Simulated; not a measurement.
# Ba3V2O8, a composed functional: a self-consistent calculation at fixed positions

Program: an electronic-structure code (development build), plane waves with its own PAW datasets. The cell is strained, with displaced atoms. It was generated, and needn't be a real material.

## Input

Lengths are in Å, energies in eV and positions fractional. Keys for the starting density, mixing and convergence are left out.

```yaml
crystal:
  lattice:
    - [2.87167603, 1.65341678, 7.03999356]
    - [-2.85971219, 1.65430764, 7.03491073]
    - [0.00675342, -3.31282509, 7.0386517]
  atoms:
    - { symbol: Ba, position: [0.02043111, 0.00062386, 0.97569978] }
    - { symbol: Ba, position: [0.78142982, 0.79055644, 0.80480805] }
    - { symbol: Ba, position: [0.1918832, 0.22808443, 0.19758487] }
    - { symbol: V, position: [0.59185978, 0.60946125, 0.57343196] }
    - { symbol: V, position: [0.38589237, 0.43076634, 0.40387935] }
    - { symbol: O, position: [0.66083558, 0.66188967, 0.6791412] }
    - { symbol: O, position: [0.32413609, 0.33995822, 0.33807344] }
    - { symbol: O, position: [0.72606873, 0.25473437, 0.72828488] }
    - { symbol: O, position: [0.74961406, 0.71637412, 0.23626714] }
    - { symbol: O, position: [0.26057443, 0.7344951, 0.71346055] }
    - { symbol: O, position: [0.26667743, 0.75246716, 0.27464464] }
    - { symbol: O, position: [0.75167208, 0.2722429, 0.27593809] }
    - { symbol: O, position: [0.29423127, 0.28211984, 0.72061997] }
kpoints:
  mp_grid: { grid: [4, 4, 4], shift: [0.5, 0.5, 0.5] }
magnetization:
  spin_polarized: false
scf:
  occupations: { method: fermi_dirac }
  lower_state_search: "off"
hamiltonian:
  pseudopotentials: { kind: paw }
  xc:
    exchange: { pbe: { weight: 1.0, kappa: 1.239, mu: 0.1012 } }
    correlation: lyp
basis:
  ecutwfc: 420
```

## Result

- Free energy: -27709.2333 eV per cell, -2131.4795 eV per atom (its zero depends on the PAW datasets)
- Energy extrapolated to zero smearing: -27709.2333 eV per cell
- Valence electrons: 104
- k-points at the start of the run: 32
- Spin: not polarised

Electrons near each atom are the smooth valence density's integral over a sphere (radii in Å: Ba 1.40, V 1.40, O 0.95). The spheres may overlap, only waves up to 11 Å⁻¹ are summed, and the values aren't ionic charges.

| Atom | Electrons |
|---|---|
| Ba 1 | 7.37 |
| Ba 2 | 7.36 |
| Ba 3 | 7.36 |
| V 4 | 16.05 |
| V 5 | 16.84 |
| O 6 | 5.78 |
| O 7 | 5.88 |
| O 8 | 5.71 |
| O 9 | 5.79 |
| O 10 | 5.82 |
| O 11 | 5.89 |
| O 12 | 5.67 |
| O 13 | 5.89 |

Long-wave Fourier components of the smooth valence density, as its integral over the cell times exp(-iG·r), in electrons:

| h k l | d, Å | Re | Im |
|---|---|---|---|
| 1 1 1 | 7.038 | 2.22 | -0.06 |
| 0 0 1 | 4.835 | -17.2 | -0.26 |
| 1 0 0 | 4.833 | -15.6 | -1.63 |
| 0 1 0 | 4.831 | -18.3 | 2.01 |
| 1 0 1 | 4.496 | 9.38 | 0.29 |
| 1 1 0 | 4.493 | 8.98 | -0.96 |
| 0 1 1 | 4.490 | 10.8 | 2.42 |
| 2 1 1 | 3.618 | -18.1 | -0.95 |
| 1 1 2 | 3.618 | -16.8 | 1.62 |
| 1 2 1 | 3.613 | -16.3 | 1.44 |
| 2 2 2 | 3.519 | -27.3 | 0.01 |
| 2 1 2 | 3.220 | 20.2 | 3.66 |
| 2 2 1 | 3.216 | 22.2 | -1.38 |
| 1 2 2 | 3.214 | 20.6 | -0.49 |

This state isn't known to be the ground state.
